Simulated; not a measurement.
# Mn2As2Fe, r2SCAN: a self-consistent calculation at fixed positions

Program: an electronic-structure code (development build), plane waves with its own PAW datasets. The cell is a known structure type with other elements put in, at an estimated volume. It was generated, and needn't be a real material.

## Input

Lengths are in Å, energies in eV and positions fractional. Keys for the starting density, mixing and convergence are left out.

```yaml
crystal:
  lattice:
    - [4.036322, 0.0, 0.0]
    - [-2.018161, 3.495559, 0.0]
    - [0.0, 0.0, 6.471507]
  atoms:
    - { symbol: Mn, position: [0.3333, 0.6667, 0.36944] }
    - { symbol: Mn, position: [0.6667, 0.3333, 0.63056] }
    - { symbol: As, position: [0.3333, 0.6667, 0.76793] }
    - { symbol: As, position: [0.6667, 0.3333, 0.23207] }
    - { symbol: Fe, position: [0.0, 0.0, 0.0] }
kpoints:
  mp_grid: { grid: [5, 5, 3], shift: [0.0, 0.0, 0.5] }
magnetization:
  spin_polarized: false
scf:
  occupations: { method: methfessel_paxton, width: 0.1851 }
  lower_state_search: "off"
hamiltonian:
  pseudopotentials: { kind: paw }
  xc: r2scan
basis:
  ecutwfc: 500
```

## Result

- Free energy: -22017.9445 eV per cell, -4403.5889 eV per atom (its zero depends on the PAW datasets)
- Energy extrapolated to zero smearing: -22017.9410 eV per cell
- Valence electrons: 76
- k-points at the start of the run: 24
- Spin: not polarised

Electrons near each atom are the smooth valence density's integral over a sphere (radii in Å: Mn 1.40, As 1.40, Fe 1.40). The spheres may overlap, only waves up to 11 Å⁻¹ are summed, and the values aren't ionic charges.

| Atom | Electrons |
|---|---|
| Mn 1 | 14.36 |
| Mn 2 | 14.36 |
| As 3 | 14.18 |
| As 4 | 14.18 |
| Fe 5 | 15.14 |

Long-wave Fourier components of the smooth valence density, as its integral over the cell times exp(-iG·r), in electrons:

| h k l | d, Å | Re | Im |
|---|---|---|---|
| 0 0 1 | 6.471 | -0.93 | 0.00 |
| 0 1 0 | 3.496 | -9.95 | 0.00 |
| 1 0 0 | 3.496 | -9.95 | 0.00 |
| 1 -1 0 | 3.496 | -9.98 | 0.00 |
| 0 0 2 | 3.236 | -10.1 | 0.00 |
| 0 1 1 | 3.076 | 13.4 | 0.00 |
| 0 1 -1 | 3.076 | 21.8 | 0.00 |
| 1 0 1 | 3.076 | 21.8 | 0.00 |
| 1 0 -1 | 3.076 | 13.4 | 0.00 |
| 1 -1 1 | 3.076 | 13.4 | 0.00 |
| 1 -1 -1 | 3.076 | 21.8 | 0.00 |
| 0 1 2 | 2.375 | 0.22 | 0.00 |
| 0 1 -2 | 2.375 | 36.9 | 0.00 |
| 1 0 2 | 2.375 | 36.9 | 0.00 |

This state isn't known to be the ground state.
